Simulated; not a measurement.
# Li2K2F7AuCu, a composed functional: a self-consistent calculation at fixed positions

Program: an electronic-structure code (development build), plane waves with its own PAW datasets. The cell is a stack of two films. It was generated, and needn't be a real material.

## Input

Lengths are in Å, energies in eV and positions fractional. Keys for the starting density, mixing and convergence are left out.

```yaml
crystal:
  lattice:
    - [7.292795, -0.169289, -0.056097]
    - [0.248209, 3.872813, 0.051167]
    - [-0.060895, 0.112774, 8.241816]
  atoms:
    - { symbol: Li, position: [0.148312, 0.914017, 0.437673] }
    - { symbol: Li, position: [0.281455, 0.422948, 0.195247] }
    - { symbol: K, position: [0.89121, 0.414247, 0.269188] }
    - { symbol: K, position: [0.541637, 0.921441, 0.36582] }
    - { symbol: F, position: [0.563201, 0.435269, 0.04742] }
    - { symbol: F, position: [0.137847, 0.927074, 0.097789] }
    - { symbol: Au, position: [0.197088, 0.842333, 0.824876] }
    - { symbol: F, position: [0.400881, 0.424965, 0.776097] }
    - { symbol: F, position: [0.005795, 0.23983, 0.882827] }
    - { symbol: F, position: [0.710476, 0.834006, 0.825303] }
    - { symbol: F, position: [0.083901, 0.785009, 0.645538] }
    - { symbol: F, position: [0.752074, 0.332942, 0.615404] }
    - { symbol: Cu, position: [0.708917, 0.342035, 0.823417] }
kpoints:
  mp_grid: { grid: [3, 5, 3], shift: [0.0, 0.5, 0.5] }
magnetization:
  spin_polarized: false
scf:
  occupations: { method: fermi_dirac }
  lower_state_search: "off"
hamiltonian:
  pseudopotentials: { kind: paw }
  xc: { exchange: { rpw86: 0.56, pbe: 0.44 }, correlation: pbesol }
basis:
  ecutwfc: 420
```

## Result

- Free energy: -29061.9865 eV per cell, -2235.5374 eV per atom (its zero depends on the PAW datasets)
- Energy extrapolated to zero smearing: -29061.8885 eV per cell
- Valence electrons: 111
- k-points at the start of the run: 23
- Spin: not polarised

Electrons near each atom are the smooth valence density's integral over a sphere (radii in Å: Li 1.40, K 1.40, F 0.96, Au 1.40, Cu 1.40). The spheres may overlap, only waves up to 11 Å⁻¹ are summed, and the values aren't ionic charges.

| Atom | Electrons |
|---|---|
| Li 1 | 2.88 |
| Li 2 | 2.47 |
| K 3 | 7.83 |
| K 4 | 7.83 |
| F 5 | 6.62 |
| F 6 | 6.63 |
| Au 7 | 18.23 |
| F 8 | 6.61 |
| F 9 | 6.65 |
| F 10 | 6.68 |
| F 11 | 6.91 |
| F 12 | 6.71 |
| Cu 13 | 19.02 |

Long-wave Fourier components of the smooth valence density, as its integral over the cell times exp(-iG·r), in electrons:

| h k l | d, Å | Re | Im |
|---|---|---|---|
| 0 0 1 | 8.239 | 20.4 | 36.1 |
| 1 0 0 | 7.288 | 4.19 | 6.56 |
| 1 0 -1 | 5.504 | 4.46 | -4.59 |
| 1 0 1 | 5.415 | -3.98 | -0.85 |
| 0 0 2 | 4.119 | -27.5 | 23.8 |
| 0 1 0 | 3.877 | -4.95 | -4.56 |
| 2 0 0 | 3.644 | -17.4 | -27.1 |
| 1 0 -2 | 3.612 | 6.03 | 2.41 |
| 1 0 2 | 3.561 | -8.52 | -8.37 |
| 0 1 1 | 3.545 | -1.86 | -9.21 |
| 1 1 0 | 3.482 | 38.3 | -13.4 |
| 0 1 -1 | 3.472 | -6.05 | -1.89 |
| 1 -1 0 | 3.366 | -16.8 | -26.1 |
| 2 0 -1 | 3.353 | -18.8 | 14.3 |

This state isn't known to be the ground state.
